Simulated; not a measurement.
# Si2SrPd2, PBE: a self-consistent calculation at fixed positions

Program: an electronic-structure code (development build), plane waves with its own PAW datasets. The cell is a slab in vacuum. It was generated, and needn't be a real material.

## Input

Lengths are in Å, energies in eV and positions fractional. Keys for the starting density, mixing and convergence are left out.

```yaml
crystal:
  lattice:
    - [4.305745, 0.0, 0.0]
    - [0.111636, 4.302626, 0.0]
    - [0.0, 0.0, 14.267473]
  atoms:
    - { symbol: Si, position: [0.437621, 0.436467, 0.040989] }
    - { symbol: Si, position: [0.926778, 0.957603, 0.202145] }
    - { symbol: Sr, position: [0.42605, 0.455182, 0.285914] }
    - { symbol: Pd, position: [0.939121, 0.454408, 0.124191] }
    - { symbol: Pd, position: [0.428267, 0.952892, 0.123445] }
kpoints:
  mp_grid: { grid: [4, 4, 1], shift: [0.5, 0.5, 0.0] }
magnetization:
  spin_polarized: false
scf:
  occupations: { method: gaussian, width: 0.0555 }
  lower_state_search: "off"
hamiltonian:
  pseudopotentials: { kind: paw }
  xc: pbe
basis:
  ecutwfc: 420
```

## Result

- Free energy: -18762.6421 eV per cell, -3752.5284 eV per atom (its zero depends on the PAW datasets)
- Energy extrapolated to zero smearing: -18762.6338 eV per cell
- Valence electrons: 54
- k-points at the start of the run: 8
- Spin: not polarised

Electrons near each atom are the smooth valence density's integral over a sphere (radii in Å: Si 1.40, Sr 1.40, Pd 1.40). The spheres may overlap, only waves up to 11 Å⁻¹ are summed, and the values aren't ionic charges.

| Atom | Electrons |
|---|---|
| Si 1 | 3.29 |
| Si 2 | 3.56 |
| Sr 3 | 8.06 |
| Pd 4 | 17.50 |
| Pd 5 | 17.50 |

Long-wave Fourier components of the smooth valence density, as its integral over the cell times exp(-iG·r), in electrons:

| h k l | d, Å | Re | Im |
|---|---|---|---|
| 0 0 1 | 14.268 | 27.9 | -38.6 |
| 0 0 2 | 7.134 | -7.10 | -32.9 |
| 0 0 3 | 4.756 | -16.6 | -16.1 |
| 1 0 0 | 4.304 | -5.21 | -3.55 |
| 0 1 0 | 4.303 | -5.91 | -1.87 |
| 1 0 1 | 4.121 | -2.45 | 3.24 |
| 1 0 -1 | 4.121 | 2.79 | -4.30 |
| 0 1 1 | 4.119 | -1.19 | 4.30 |
| 0 1 -1 | 4.119 | 1.38 | -4.55 |
| 1 0 2 | 3.685 | 2.24 | -1.46 |
| 1 0 -2 | 3.685 | 1.60 | 3.62 |
| 0 1 2 | 3.684 | 3.10 | -1.81 |
| 0 1 -2 | 3.684 | 1.72 | 2.90 |
| 0 0 4 | 3.567 | -21.1 | -4.98 |

This state isn't known to be the ground state.
